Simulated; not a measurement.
# Zn2AgAu, PBE with spin-orbit coupling: a self-consistent calculation at fixed positions

Program: an electronic-structure code (development build), plane waves with its own PAW datasets. The cell matches entry 2310025 of the Crystallography Open Database, at 1.038 times its volume per atom.

## Input

Lengths are in Å, energies in eV and positions fractional. Keys for the starting density, mixing and convergence are left out.

```yaml
crystal:
  lattice:
    - [0.0, 3.187344, 3.187344]
    - [3.187344, 0.0, 3.187344]
    - [3.187344, 3.187344, 0.0]
  atoms:
    - { symbol: Zn, position: [0.25, 0.25, 0.25] }
    - { symbol: Zn, position: [0.75, 0.75, 0.75] }
    - { symbol: Ag, position: [0.0, 0.0, 0.0] }
    - { symbol: Au, position: [0.5, 0.5, 0.5] }
kpoints:
  mp_grid: { grid: [5, 5, 5], shift: [0.0, 0.0, 0.0] }
magnetization:
  noncollinear: true
  spin_orbit: true
scf:
  occupations: { method: fermi_dirac }
hamiltonian:
  pseudopotentials: { kind: paw_fr }
  xc: pbe
basis:
  ecutwfc: 420
```

## Result

- Free energy: -27418.5771 eV per cell, -6854.6443 eV per atom (its zero depends on the PAW datasets)
- Energy extrapolated to zero smearing: -27418.5591 eV per cell
- Valence electrons: 62
- k-points at the start of the run: 10
- Spin: spinor wavefunctions, with every site's spin moment under 0.01 μB

Electrons near each atom are the smooth valence density's integral over a sphere (radii in Å: Zn 1.40, Ag 1.40, Au 1.40). The spheres may overlap, only waves up to 11 Å⁻¹ are summed, and the values aren't ionic charges.

| Atom | Electrons |
|---|---|
| Zn 1 | 11.27 |
| Zn 2 | 11.27 |
| Ag 3 | 18.11 |
| Au 4 | 17.87 |

Long-wave Fourier components of the smooth valence density, as its integral over the cell times exp(-iG·r), in electrons:

| h k l | d, Å | Re | Im |
|---|---|---|---|
| 0 0 1 | 3.680 | 0.68 | 0.00 |
| 0 1 0 | 3.680 | 0.68 | 0.00 |
| 1 0 0 | 3.680 | 0.68 | 0.00 |
| 1 1 1 | 3.680 | 0.68 | 0.00 |
| 0 1 1 | 3.187 | 8.08 | 0.00 |
| 1 0 1 | 3.187 | 8.08 | 0.00 |
| 1 1 0 | 3.187 | 8.08 | 0.00 |
| 0 1 -1 | 2.254 | 32.1 | 0.00 |
| 1 0 -1 | 2.254 | 32.1 | 0.00 |
| 1 1 2 | 2.254 | 32.1 | 0.00 |
| 1 2 1 | 2.254 | 32.1 | 0.00 |
| 1 -1 0 | 2.254 | 32.1 | 0.00 |
| 2 1 1 | 2.254 | 32.1 | 0.00 |
| 0 1 2 | 1.922 | 1.36 | 0.00 |

This state isn't known to be the ground state.
